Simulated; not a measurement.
# C2H5, r2SCAN: a self-consistent calculation at fixed positions

Program: an electronic-structure code (development build), plane waves with its own PAW datasets. The system is an isolated atom, molecule or cluster in a periodic box.

## Input

Lengths are in Å, energies in eV and positions fractional. Keys for the starting density, mixing and convergence are left out.

```yaml
crystal:
  lattice:
    - [12.293123, 0.0, 0.0]
    - [0.0, 11.537105, 0.0]
    - [0.0, 0.0, 12.098417]
  atoms:
    - { symbol: C, position: [0.470629135, 0.509809155, 0.529909084] }
    - { symbol: C, position: [0.537512269, 0.439513613, 0.45396847], spin: 1.0 }
    - { symbol: H, position: [0.38923407, 0.455611959, 0.536670198] }
    - { symbol: H, position: [0.454985021, 0.590251027, 0.501966448] }
    - { symbol: H, position: [0.509737732, 0.506313131, 0.618528085] }
    - { symbol: H, position: [0.61076593, 0.409748973, 0.494286344] }
    - { symbol: H, position: [0.56184118, 0.490527759, 0.381471915] }
kpoints:
  mp_grid: { grid: [1, 1, 1], shift: [0.0, 0.0, 0.0] }
magnetization:
  spin_polarized: true
scf:
  occupations: { method: fermi_dirac }
hamiltonian:
  pseudopotentials: { kind: paw }
  xc: r2scan
basis:
  ecutwfc: 500
```

## Result

- Free energy: -581.7668 eV per cell, -83.1095 eV per atom (its zero depends on the PAW datasets)
- Energy extrapolated to zero smearing: -581.7668 eV per cell
- Valence electrons: 13
- k-points at the start of the run: 1
- Spin: collinear
- Total spin moment of the cell: about 1.0 μB

Electrons near each atom are the smooth valence density's integral over a sphere (radii in Å: C 1.06, H 0.66). The spheres may overlap, only waves up to 11 Å⁻¹ are summed, and the values aren't ionic charges. The spin moments are the program's own, from other spheres that don't overlap.

| Atom | Electrons | Spin moment, μB |
|---|---|---|
| C 1 | 4.62 | -0.01 |
| C 2 | 4.31 | 0.18 |
| H 3 | 0.77 | 0.04 |
| H 4 | 0.99 | 0.01 |
| H 5 | 0.78 | 0.01 |
| H 6 | 0.89 | 0.00 |
| H 7 | 0.87 | 0.00 |

Long-wave Fourier components of the smooth valence density, as its integral over the cell times exp(-iG·r), in electrons:

| h k l | d, Å | Re | Im |
|---|---|---|---|
| 1 0 0 | 12.293 | -11.9 | 0.34 |
| 0 0 1 | 12.098 | -11.8 | -0.21 |
| 0 1 0 | 11.537 | -11.9 | -1.53 |
| 1 0 1 | 8.623 | 11.6 | -0.04 |
| 1 0 -1 | 8.623 | 10.0 | -0.40 |
| 1 1 0 | 8.412 | 11.6 | 1.06 |
| 1 -1 0 | 8.412 | 10.2 | -1.52 |
| 0 1 1 | 8.349 | 10.3 | 1.52 |
| 0 1 -1 | 8.349 | 11.3 | 1.28 |
| 1 1 1 | 6.907 | -10.8 | -1.30 |
| 1 1 -1 | 6.907 | -10.3 | -0.82 |
| 1 -1 1 | 6.907 | -10.4 | 1.35 |
| 1 -1 -1 | 6.907 | -8.05 | 1.24 |
| 2 0 0 | 6.147 | 9.06 | -0.57 |

This state isn't known to be the ground state.
